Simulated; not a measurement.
# Co2O2, PBE +U: a self-consistent calculation at fixed positions

Program: an electronic-structure code (development build), plane waves with its own PAW datasets. The cell is a known structure type with other elements put in, at an estimated volume. It was generated, and needn't be a real material.

## Input

Lengths are in Å, energies in eV and positions fractional. Keys for the starting density, mixing and convergence are left out.

```yaml
crystal:
  lattice:
    - [2.18107602, 2.18107602, 0.0]
    - [-2.18107602, 2.18107602, 0.0]
    - [0.0, 0.0, 4.36215205]
  atoms:
    - { symbol: Co, position: [0.0, 0.0, 0.0], spin: 3.0 }
    - { symbol: Co, position: [0.5, 0.5, 0.5], spin: 3.0 }
    - { symbol: O, position: [0.0, 0.0, 0.5] }
    - { symbol: O, position: [0.5, 0.5, 0.0] }
kpoints:
  mp_grid: { grid: [6, 6, 4], shift: [0.5, 0.5, 0.0] }
magnetization:
  spin_polarized: true
scf:
  occupations: { method: fermi_dirac, width: 0.0149 }
hamiltonian:
  pseudopotentials: { kind: paw }
  xc: pbe
  hubbard:
    projectors: all-electron-ortho-atomic
    sites: [{ species: Co, l: d, u_eff: 2.69 }]
basis:
  ecutwfc: 420
```

## Result

- Free energy: -11383.0060 eV per cell, -2845.7515 eV per atom (its zero depends on the PAW datasets)
- Energy extrapolated to zero smearing: -11383.0060 eV per cell
- Valence electrons: 46
- k-points at the start of the run: 72 (the crystal's symmetry wasn't imposed)
- Spin: collinear
- Total spin moment of the cell: about 6.0 μB

Electrons near each atom are the smooth valence density's integral over a sphere (radii in Å: Co 1.39, O 0.95). The spheres may overlap, only waves up to 11 Å⁻¹ are summed, and the values aren't ionic charges. The spin moments are the program's own, from other spheres that don't overlap.

| Atom | Electrons | Spin moment, μB |
|---|---|---|
| Co 1 | 16.22 | 2.61 |
| Co 2 | 16.22 | 2.61 |
| O 3 | 5.73 | 0.23 |
| O 4 | 5.73 | 0.23 |

Long-wave Fourier components of the smooth valence density, as its integral over the cell times exp(-iG·r), in electrons:

| h k l | d, Å | Re | Im |
|---|---|---|---|
| 0 1 1 | 2.518 | 14.8 | 0.00 |
| 0 1 -1 | 2.518 | 14.8 | 0.00 |
| 1 0 1 | 2.518 | 14.8 | 0.00 |
| 1 0 -1 | 2.518 | 14.8 | 0.00 |
| 0 0 2 | 2.181 | 27.2 | 0.00 |
| 1 1 0 | 2.181 | 27.2 | 0.00 |
| 1 -1 0 | 2.181 | 27.2 | 0.00 |
| 1 1 2 | 1.542 | 18.8 | 0.00 |
| 1 1 -2 | 1.542 | 18.4 | 0.00 |
| 1 -1 2 | 1.542 | 18.8 | 0.00 |
| 1 -1 -2 | 1.542 | 18.4 | 0.00 |
| 2 0 0 | 1.542 | 18.8 | 0.00 |
| 0 2 0 | 1.542 | 18.4 | 0.00 |
| 0 1 3 | 1.315 | 9.44 | 0.00 |

This state isn't known to be the ground state.
